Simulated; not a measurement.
# H8K4N4B3BiO6, PBE: a self-consistent calculation at fixed positions

Program: an electronic-structure code (development build), plane waves with its own PAW datasets. The cell is a stack of two films. It was generated, and needn't be a real material.

## Input

Lengths are in Å, energies in eV and positions fractional. Keys for the starting density, mixing and convergence are left out.

```yaml
crystal:
  lattice:
    - [4.207059, -0.055038, -0.000295]
    - [0.647586, 6.362084, -0.094086]
    - [-0.000964, -0.201924, 13.611085]
  atoms:
    - { symbol: H, position: [0.356757, 0.178919, 0.095045] }
    - { symbol: H, position: [0.359344, 0.106407, 0.411346] }
    - { symbol: H, position: [0.861027, 0.394551, 0.223979] }
    - { symbol: H, position: [0.850217, 0.318626, 0.540454] }
    - { symbol: H, position: [0.279791, 0.387052, 0.223294] }
    - { symbol: H, position: [0.279085, 0.318731, 0.540876] }
    - { symbol: H, position: [0.777179, 0.185306, 0.092639] }
    - { symbol: H, position: [0.77881, 0.108637, 0.411766] }
    - { symbol: K, position: [0.560898, 0.600588, 0.07519] }
    - { symbol: K, position: [0.57179, 0.524664, 0.387282] }
    - { symbol: K, position: [0.077527, 0.969918, 0.247609] }
    - { symbol: K, position: [0.06443, 0.904183, 0.560178] }
    - { symbol: "N", position: [0.577155, 0.08904, 0.093775] }
    - { symbol: "N", position: [0.580629, 0.000598, 0.406667] }
    - { symbol: "N", position: [0.087017, 0.487341, 0.220816] }
    - { symbol: "N", position: [0.061769, 0.420398, 0.542536] }
    - { symbol: B, position: [0.729245, 0.736037, 0.710184] }
    - { symbol: B, position: [0.817827, 0.595081, 0.896021] }
    - { symbol: B, position: [0.162982, 0.937182, 0.73544] }
    - { symbol: Bi, position: [0.529762, 0.254208, 0.802052] }
    - { symbol: O, position: [0.962984, 0.753373, 0.92597] }
    - { symbol: O, position: [0.040305, 0.767079, 0.699546] }
    - { symbol: O, position: [0.773989, 0.435561, 0.954404] }
    - { symbol: O, position: [0.994392, 0.124724, 0.773297] }
    - { symbol: O, position: [0.48954, 0.922415, 0.736163] }
    - { symbol: O, position: [0.727285, 0.586291, 0.790585] }
kpoints:
  mp_grid: { grid: [4, 3, 2], shift: [0.0, 0.5, 0.0] }
magnetization:
  spin_polarized: false
scf:
  occupations: { method: fermi_dirac }
  lower_state_search: "off"
hamiltonian:
  pseudopotentials: { kind: paw }
  xc: pbe
basis:
  ecutwfc: 420
```

## Result

- Free energy: -24084.9566 eV per cell, -926.3445 eV per atom (its zero depends on the PAW datasets)
- Energy extrapolated to zero smearing: -24084.8624 eV per cell
- Valence electrons: 124
- k-points at the start of the run: 14
- Spin: not polarised

Electrons near each atom are the smooth valence density's integral over a sphere (radii in Å: H 0.66, K 1.40, N 1.02, B 1.15, Bi 1.40, O 0.95). The spheres may overlap, only waves up to 11 Å⁻¹ are summed, and the values aren't ionic charges.

| Atom | Electrons |
|---|---|
| H 1 | 0.92 |
| H 2 | 0.84 |
| H 3 | 0.76 |
| H 4 | 0.78 |
| H 5 | 1.03 |
| H 6 | 0.88 |
| H 7 | 0.85 |
| H 8 | 0.81 |
| K 9 | 8.03 |
| K 10 | 7.83 |
| K 11 | 7.82 |
| K 12 | 8.04 |
| N 13 | 5.00 |
| N 14 | 4.97 |
| N 15 | 5.05 |
| N 16 | 4.94 |
| B 17 | 4.52 |
| B 18 | 5.60 |
| B 19 | 5.44 |
| Bi 20 | 12.67 |
| O 21 | 5.82 |
| O 22 | 6.16 |
| O 23 | 5.84 |
| O 24 | 5.86 |
| O 25 | 5.98 |
| O 26 | 5.91 |

Long-wave Fourier components of the smooth valence density, as its integral over the cell times exp(-iG·r), in electrons:

| h k l | d, Å | Re | Im |
|---|---|---|---|
| 0 0 1 | 13.607 | 4.84 | 20.7 |
| 0 0 2 | 6.803 | -17.8 | 6.53 |
| 0 1 0 | 6.368 | -0.86 | 3.83 |
| 0 1 -1 | 5.834 | -9.01 | -7.07 |
| 0 1 1 | 5.703 | -12.2 | 2.77 |
| 0 1 -2 | 4.719 | -19.1 | 10.5 |
| 0 1 2 | 4.582 | -5.26 | -4.68 |
| 0 0 3 | 4.535 | -9.40 | -16.7 |
| 1 0 0 | 4.191 | 1.76 | 13.8 |
| 1 0 1 | 4.008 | -14.4 | 15.8 |
| 1 0 -1 | 4.002 | -0.41 | 9.67 |
| 0 1 -3 | 3.747 | 5.25 | 22.1 |
| 1 1 0 | 3.652 | 5.01 | -0.38 |
| 0 1 3 | 3.644 | -4.48 | 8.92 |

This state isn't known to be the ground state.
